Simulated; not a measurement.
# Sr2MoMgO6, PBE: a self-consistent calculation at fixed positions

Program: an electronic-structure code (development build), plane waves with its own PAW datasets. The cell is strained, with displaced atoms. It was generated, and needn't be a real material.

## Input

Lengths are in Å, energies in eV and positions fractional. Keys for the starting density, mixing and convergence are left out.

```yaml
crystal:
  lattice:
    - [-0.033354, 5.518664, 0.047637]
    - [5.55742, -0.031889, -0.019308]
    - [2.776467, 2.707993, -3.923573]
  atoms:
    - { symbol: Sr, position: [0.269314, 0.713548, 0.535838] }
    - { symbol: Sr, position: [0.753351, 0.254308, 0.492217] }
    - { symbol: Mo, position: [0.016419, 0.00531, 0.954253] }
    - { symbol: Mg, position: [0.513299, 0.47857, 0.983397] }
    - { symbol: O, position: [0.218676, 0.237267, 0.526551] }
    - { symbol: O, position: [0.789204, 0.801819, 0.470539] }
    - { symbol: O, position: [0.20436, 0.233732, 0.091169] }
    - { symbol: O, position: [0.779721, 0.71872, 0.999377] }
    - { symbol: O, position: [0.270677, 0.780777, 0.98935] }
    - { symbol: O, position: [0.681078, 0.216767, 0.032162] }
kpoints:
  mp_grid: { grid: [4, 4, 5], shift: [0.5, 0.0, 0.5] }
magnetization:
  spin_polarized: false
scf:
  occupations: { method: fermi_dirac }
  lower_state_search: "off"
hamiltonian:
  pseudopotentials: { kind: paw }
  xc: pbe
basis:
  ecutwfc: 420
```

## Result

- Free energy: -17380.9025 eV per cell, -1738.0902 eV per atom (its zero depends on the PAW datasets)
- Energy extrapolated to zero smearing: -17380.8996 eV per cell
- Valence electrons: 80
- k-points at the start of the run: 40
- Spin: not polarised

Electrons near each atom are the smooth valence density's integral over a sphere (radii in Å: Sr 1.40, Mo 1.40, Mg 1.40, O 0.95). The spheres may overlap, only waves up to 11 Å⁻¹ are summed, and the values aren't ionic charges.

| Atom | Electrons |
|---|---|
| Sr 1 | 8.07 |
| Sr 2 | 8.11 |
| Mo 3 | 13.85 |
| Mg 4 | 10.87 |
| O 5 | 5.89 |
| O 6 | 5.69 |
| O 7 | 5.70 |
| O 8 | 5.74 |
| O 9 | 5.71 |
| O 10 | 5.74 |

Long-wave Fourier components of the smooth valence density, as its integral over the cell times exp(-iG·r), in electrons:

| h k l | d, Å | Re | Im |
|---|---|---|---|
| 1 0 0 | 4.556 | 3.17 | -0.53 |
| 0 1 1 | 4.555 | -1.43 | 0.73 |
| 0 1 0 | 4.525 | 4.12 | -1.96 |
| 1 0 1 | 4.482 | 1.54 | 1.07 |
| 1 -1 0 | 3.938 | 15.2 | -1.78 |
| 0 0 1 | 3.937 | 14.5 | 0.95 |
| 1 1 1 | 3.893 | 14.2 | 3.76 |
| 1 -1 -1 | 2.809 | 12.1 | -6.61 |
| 1 1 0 | 2.779 | 13.6 | 0.38 |
| 0 2 1 | 2.779 | 13.3 | 3.44 |
| 1 -1 1 | 2.760 | 12.2 | -6.10 |
| 2 0 1 | 2.759 | 14.0 | -2.37 |
| 1 1 2 | 2.758 | 13.5 | 7.76 |
| 1 -2 -1 | 2.387 | -5.78 | 0.98 |

This state isn't known to be the ground state.
